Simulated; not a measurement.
# NaCd4As3, a composed functional: a self-consistent calculation at fixed positions

Program: an electronic-structure code (development build), plane waves with its own PAW datasets. The cell is a crystal's, with a point defect. It was generated, and needn't be a real material.

## Input

Lengths are in Å, energies in eV and positions fractional. Keys for the starting density, mixing and convergence are left out.

```yaml
crystal:
  lattice:
    - [2.182235, 3.883666, -0.028636]
    - [-2.167025, 3.874884, 0.026048]
    - [-0.142892, -2.589949, 11.692841]
  atoms:
    - { symbol: Na, position: [0.492659, 0.502344, 0.493721] }
    - { symbol: Cd, position: [0.110954, 0.079653, 0.285934] }
    - { symbol: Cd, position: [0.871694, 0.888123, 0.712587] }
    - { symbol: As, position: [0.300739, 0.26508, 0.902845] }
    - { symbol: Cd, position: [0.710239, 0.701445, 0.097083] }
    - { symbol: As, position: [0.266274, 0.19704, 0.665066] }
    - { symbol: As, position: [0.770248, 0.765231, 0.334746] }
    - { symbol: Cd, position: [0.999257, 0.974642, 0.001711] }
kpoints:
  mp_grid: { grid: [5, 5, 2], shift: [0.0, 0.5, 0.5] }
magnetization:
  spin_polarized: false
scf:
  occupations: { method: fermi_dirac }
  lower_state_search: "off"
hamiltonian:
  pseudopotentials: { kind: paw }
  xc: { exchange: r2scan, correlation: pbe }
basis:
  ecutwfc: 500
```

## Result

- Free energy: -49152.5604 eV per cell, -6144.0700 eV per atom (its zero depends on the PAW datasets)
- Energy extrapolated to zero smearing: -49152.5334 eV per cell
- Valence electrons: 134
- k-points at the start of the run: 25
- Spin: not polarised

Electrons near each atom are the smooth valence density's integral over a sphere (radii in Å: Na 1.40, Cd 1.40, As 1.40). The spheres may overlap, only waves up to 11 Å⁻¹ are summed, and the values aren't ionic charges.

| Atom | Electrons |
|---|---|
| Na 1 | 8.19 |
| Cd 2 | 18.78 |
| Cd 3 | 18.83 |
| As 4 | 13.89 |
| Cd 5 | 18.69 |
| As 6 | 14.22 |
| As 7 | 14.18 |
| Cd 8 | 18.82 |

Long-wave Fourier components of the smooth valence density, as its integral over the cell times exp(-iG·r), in electrons:

| h k l | d, Å | Re | Im |
|---|---|---|---|
| 0 0 1 | 11.689 | 14.8 | -3.39 |
| 0 0 2 | 5.845 | -8.27 | -4.17 |
| 0 0 3 | 3.896 | 44.7 | -4.75 |
| 1 1 -1 | 3.856 | 30.4 | 2.60 |
| 1 1 0 | 3.787 | -17.1 | 0.18 |
| 0 1 0 | 3.773 | 32.2 | 8.91 |
| 1 0 0 | 3.769 | 23.3 | 4.90 |
| 1 0 -1 | 3.730 | -2.87 | 6.49 |
| 0 1 -1 | 3.686 | -7.82 | 1.34 |
| 1 1 -2 | 3.548 | 21.8 | -3.66 |
| 0 1 1 | 3.503 | 25.9 | 6.39 |
| 1 0 1 | 3.459 | 24.3 | 0.09 |
| 1 1 1 | 3.394 | -31.2 | -4.17 |
| 1 0 -2 | 3.371 | -26.4 | -1.67 |

This state isn't known to be the ground state.
